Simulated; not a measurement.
# Pd12Hf4, a composed functional: a self-consistent calculation at fixed positions

Program: an electronic-structure code (development build), plane waves with its own PAW datasets. The cell matches entry 1523506 of the Crystallography Open Database, at 0.970 times its volume per atom.

## Input

Lengths are in Å, energies in eV and positions fractional. Keys for the starting density, mixing and convergence are left out.

```yaml
crystal:
  lattice:
    - [5.53895156, 0.0, 0.0]
    - [-2.76947578, 4.79687065, 0.0]
    - [0.0, 0.0, 9.09991828]
  atoms:
    - { symbol: Pd, position: [0.5, 0.0, 0.0] }
    - { symbol: Pd, position: [0.5, 0.5, 0.5] }
    - { symbol: Pd, position: [0.0, 0.5, 0.0] }
    - { symbol: Pd, position: [0.5, 0.0, 0.5] }
    - { symbol: Pd, position: [0.5, 0.5, 0.0] }
    - { symbol: Pd, position: [0.0, 0.5, 0.5] }
    - { symbol: Pd, position: [0.833, 0.666, 0.25] }
    - { symbol: Pd, position: [0.167, 0.833, 0.75] }
    - { symbol: Pd, position: [0.334, 0.167, 0.25] }
    - { symbol: Pd, position: [0.167, 0.334, 0.75] }
    - { symbol: Pd, position: [0.833, 0.167, 0.25] }
    - { symbol: Pd, position: [0.666, 0.833, 0.75] }
    - { symbol: Hf, position: [0.3333, 0.6667, 0.25] }
    - { symbol: Hf, position: [0.6666, 0.3333, 0.75] }
    - { symbol: Hf, position: [0.0, 0.0, 0.0] }
    - { symbol: Hf, position: [0.0, 0.0, 0.5] }
kpoints:
  mp_grid: { grid: [4, 4, 2], shift: [0.0, 0.0, 0.5] }
magnetization:
  spin_polarized: false
scf:
  occupations: { method: fermi_dirac }
  lower_state_search: "off"
hamiltonian:
  pseudopotentials: { kind: paw }
  xc: { exchange: r2scan, correlation: pbe }
basis:
  ecutwfc: 500
```

## Result

- Free energy: -146761.0934 eV per cell, -9172.5683 eV per atom (its zero depends on the PAW datasets)
- Energy extrapolated to zero smearing: -146761.0581 eV per cell
- Valence electrons: 320
- k-points at the start of the run: 7
- Spin: not polarised

Electrons near each atom are the smooth valence density's integral over a sphere (radii in Å: Pd 1.40, Hf 1.40). The spheres may overlap, only waves up to 11 Å⁻¹ are summed, and the values aren't ionic charges.

| Atom | Electrons |
|---|---|
| Pd 1 | 17.60 |
| Pd 2 | 17.60 |
| Pd 3 | 17.60 |
| Pd 4 | 17.60 |
| Pd 5 | 17.60 |
| Pd 6 | 17.60 |
| Pd 7 | 17.60 |
| Pd 8 | 17.60 |
| Pd 9 | 17.60 |
| Pd 10 | 17.60 |
| Pd 11 | 17.60 |
| Pd 12 | 17.60 |
| Hf 13 | 24.07 |
| Hf 14 | 24.07 |
| Hf 15 | 24.06 |
| Hf 16 | 24.06 |

Long-wave Fourier components of the smooth valence density, as its integral over the cell times exp(-iG·r), in electrons:

| h k l | d, Å | Re | Im |
|---|---|---|---|
| 1 0 0 | 4.797 | 6.49 | -0.01 |
| 1 -1 0 | 4.797 | 6.49 | -0.01 |
| 0 1 0 | 4.797 | 6.50 | 0.00 |
| 1 0 1 | 4.243 | -10.9 | -0.01 |
| 1 0 -1 | 4.243 | 10.9 | 0.01 |
| 1 -1 1 | 4.243 | 10.9 | 0.01 |
| 1 -1 -1 | 4.243 | -10.9 | -0.01 |
| 0 1 1 | 4.243 | 10.9 | 0.00 |
| 0 1 -1 | 4.243 | -10.9 | 0.00 |
| 1 0 2 | 3.301 | 17.7 | 0.01 |
| 1 0 -2 | 3.301 | 17.7 | 0.01 |
| 1 -1 2 | 3.301 | 17.7 | 0.01 |
| 1 -1 -2 | 3.301 | 17.7 | 0.01 |
| 0 1 2 | 3.301 | 17.7 | 0.00 |

This state isn't known to be the ground state.
